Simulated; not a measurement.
# Bi2Br2F2, PBE: a self-consistent calculation at fixed positions

Program: an electronic-structure code (development build), plane waves with its own PAW datasets. The cell is a known structure type with other elements put in, then strained and with its atoms displaced. It was generated, and needn't be a real material.

## Input

Lengths are in Å, energies in eV and positions fractional. Keys for the starting density, mixing and convergence are left out.

```yaml
crystal:
  lattice:
    - [4.198423, 0.136235, 0.034731]
    - [0.136235, 4.151207, -0.03338]
    - [0.063064, -0.060611, 7.602529]
  atoms:
    - { symbol: Bi, position: [0.994388, 0.491423, 0.197734] }
    - { symbol: Bi, position: [0.500442, 0.999882, 0.801582] }
    - { symbol: Br, position: [0.994589, 0.503851, 0.648277] }
    - { symbol: Br, position: [0.494438, 0.010322, 0.349478] }
    - { symbol: F, position: [0.50422, 0.497912, 0.005711] }
    - { symbol: F, position: [0.997401, 0.992111, 0.996826] }
kpoints:
  mp_grid: { grid: [4, 4, 3], shift: [0.5, 0.0, 0.0] }
magnetization:
  spin_polarized: false
scf:
  occupations: { method: fermi_dirac }
  lower_state_search: "off"
hamiltonian:
  pseudopotentials: { kind: paw }
  xc: pbe
basis:
  ecutwfc: 420
```

## Result

- Free energy: -31976.7782 eV per cell, -5329.4630 eV per atom (its zero depends on the PAW datasets)
- Energy extrapolated to zero smearing: -31976.7188 eV per cell
- Valence electrons: 58
- k-points at the start of the run: 24
- Spin: not polarised

Electrons near each atom are the smooth valence density's integral over a sphere (radii in Å: Bi 1.40, Br 1.40, F 0.96). The spheres may overlap, only waves up to 11 Å⁻¹ are summed, and the values aren't ionic charges.

| Atom | Electrons |
|---|---|
| Bi 1 | 12.50 |
| Bi 2 | 12.50 |
| Br 3 | 6.03 |
| Br 4 | 6.03 |
| F 5 | 6.65 |
| F 6 | 6.65 |

Long-wave Fourier components of the smooth valence density, as its integral over the cell times exp(-iG·r), in electrons:

| h k l | d, Å | Re | Im |
|---|---|---|---|
| 0 0 1 | 7.601 | 14.7 | -0.14 |
| 1 0 0 | 4.191 | -0.01 | 0.66 |
| 0 1 0 | 4.144 | 0.00 | -0.49 |
| 0 0 2 | 3.800 | -5.69 | -0.29 |
| 1 0 1 | 3.697 | 0.07 | -10.8 |
| 0 1 -1 | 3.664 | 0.78 | -11.7 |
| 1 0 -1 | 3.644 | -0.08 | 11.5 |
| 0 1 1 | 3.613 | -0.75 | 11.9 |
| 1 1 0 | 3.048 | -10.7 | -0.34 |
| 1 -1 0 | 2.855 | -9.40 | -0.64 |
| 1 0 2 | 2.840 | 0.44 | -13.1 |
| 1 1 1 | 2.829 | 8.30 | -0.06 |
| 1 1 -1 | 2.829 | 9.42 | 0.14 |
| 0 1 -2 | 2.825 | -0.06 | -13.7 |

This state isn't known to be the ground state.
